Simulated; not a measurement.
# ICr, r2SCAN: a self-consistent calculation at fixed positions

Program: an electronic-structure code (development build), plane waves with its own PAW datasets. The cell is a known structure type with other elements put in, then strained and with its atoms displaced. It was generated, and needn't be a real material.

## Input

Lengths are in Å, energies in eV and positions fractional. Keys for the starting density, mixing and convergence are left out.

```yaml
crystal:
  lattice:
    - [0.121598, 3.106368, 3.094726]
    - [3.098758, 0.068513, 3.147812]
    - [2.992847, 3.053543, 0.174423]
  atoms:
    - { symbol: I, position: [0.205259, 0.319138, 0.203358] }
    - { symbol: Cr, position: [0.038025, 0.933948, 0.994796] }
kpoints:
  mp_grid: { grid: [5, 5, 5], shift: [0.0, 0.0, 0.0] }
magnetization:
  spin_polarized: false
scf:
  occupations: { method: fermi_dirac }
  lower_state_search: "off"
hamiltonian:
  pseudopotentials: { kind: paw }
  xc: r2scan
basis:
  ecutwfc: 500
```

## Result

- Free energy: -10906.8355 eV per cell, -5453.4178 eV per atom (its zero depends on the PAW datasets)
- Energy extrapolated to zero smearing: -10906.7768 eV per cell
- Valence electrons: 31
- k-points at the start of the run: 63
- Spin: not polarised

Electrons near each atom are the smooth valence density's integral over a sphere (radii in Å: I 1.40, Cr 1.40). The spheres may overlap, only waves up to 11 Å⁻¹ are summed, and the values aren't ionic charges.

| Atom | Electrons |
|---|---|
| I 1 | 15.36 |
| Cr 2 | 13.49 |

Long-wave Fourier components of the smooth valence density, as its integral over the cell times exp(-iG·r), in electrons:

| h k l | d, Å | Re | Im |
|---|---|---|---|
| 1 1 1 | 3.628 | 8.63 | 13.7 |
| 0 1 0 | 3.522 | 4.62 | -6.09 |
| 1 0 0 | 3.437 | 13.0 | -13.2 |
| 0 0 1 | 3.359 | 13.3 | -10.2 |
| 1 0 1 | 3.044 | 0.74 | -7.51 |
| 1 1 0 | 3.026 | -0.70 | 3.27 |
| 0 1 1 | 2.979 | -1.47 | 5.55 |
| 1 2 1 | 2.208 | 12.9 | 2.19 |
| 2 1 1 | 2.190 | 14.1 | 2.76 |
| 1 1 2 | 2.132 | 13.4 | 4.68 |
| 1 -1 0 | 2.126 | 10.9 | 0.24 |
| 0 1 -1 | 2.105 | 11.6 | -1.94 |
| 1 0 -1 | 2.047 | 13.4 | -1.94 |
| 2 2 1 | 1.884 | 5.71 | -3.53 |

This state isn't known to be the ground state.
